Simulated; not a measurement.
# Au4In2Se4, PBE: a self-consistent calculation at fixed positions

Program: an electronic-structure code (development build), plane waves with its own PAW datasets. The cell is a known structure type with other elements put in, at an estimated volume. It was generated, and needn't be a real material.

## Input

Lengths are in Å, energies in eV and positions fractional. Keys for the starting density, mixing and convergence are left out.

```yaml
crystal:
  lattice:
    - [3.340185, 0.0, 0.0]
    - [1.670092, -5.868081, 0.0]
    - [0.0, 0.0, -11.578152]
  atoms:
    - { symbol: Au, position: [0.22403, 0.55194, 0.75] }
    - { symbol: Au, position: [0.77597, 0.44806, 0.25] }
    - { symbol: Au, position: [0.0, 0.0, 0.0] }
    - { symbol: Au, position: [0.0, 0.0, 0.5] }
    - { symbol: In, position: [0.47665, 0.0467, 0.75] }
    - { symbol: In, position: [0.52335, 0.9533, 0.25] }
    - { symbol: Se, position: [0.20138, 0.59724, 0.95605] }
    - { symbol: Se, position: [0.79862, 0.40276, 0.45605] }
    - { symbol: Se, position: [0.79862, 0.40276, 0.04395] }
    - { symbol: Se, position: [0.20138, 0.59724, 0.54395] }
kpoints:
  mp_grid: { grid: [6, 3, 2], shift: [0.0, 0.5, 0.5] }
magnetization:
  spin_polarized: false
scf:
  occupations: { method: fermi_dirac, width: 0.053 }
  lower_state_search: "off"
hamiltonian:
  pseudopotentials: { kind: paw }
  xc: pbe
basis:
  ecutwfc: 420
```

## Result

- Free energy: -85664.3208 eV per cell, -8566.4321 eV per atom (its zero depends on the PAW datasets)
- Energy extrapolated to zero smearing: -85664.2966 eV per cell
- Valence electrons: 166
- k-points at the start of the run: 10
- Spin: not polarised

Electrons near each atom are the smooth valence density's integral over a sphere (radii in Å: Au 1.40, In 1.40, Se 1.40). The spheres may overlap, only waves up to 11 Å⁻¹ are summed, and the values aren't ionic charges.

| Atom | Electrons |
|---|---|
| Au 1 | 17.91 |
| Au 2 | 17.91 |
| Au 3 | 17.88 |
| Au 4 | 17.88 |
| In 5 | 11.29 |
| In 6 | 11.29 |
| Se 7 | 15.52 |
| Se 8 | 15.52 |
| Se 9 | 15.52 |
| Se 10 | 15.52 |

Long-wave Fourier components of the smooth valence density, as its integral over the cell times exp(-iG·r), in electrons:

| h k l | d, Å | Re | Im |
|---|---|---|---|
| 0 1 0 | 5.868 | -23.6 | 0.00 |
| 0 0 2 | 5.789 | 26.2 | 0.00 |
| 0 1 1 | 5.234 | -12.8 | 0.00 |
| 0 1 -1 | 5.234 | 12.8 | 0.00 |
| 0 1 2 | 4.121 | 3.18 | 0.00 |
| 0 1 -2 | 4.121 | 3.18 | 0.00 |
| 0 1 3 | 3.224 | -15.7 | 0.00 |
| 0 1 -3 | 3.224 | 15.7 | 0.00 |
| 1 0 0 | 3.213 | 26.6 | 0.00 |
| 1 1 0 | 3.213 | 26.5 | 0.00 |
| 1 0 1 | 3.096 | 37.4 | 0.00 |
| 1 0 -1 | 3.096 | -37.4 | 0.00 |
| 1 1 1 | 3.096 | -37.4 | 0.00 |
| 1 1 -1 | 3.096 | 37.4 | 0.00 |

This state isn't known to be the ground state.
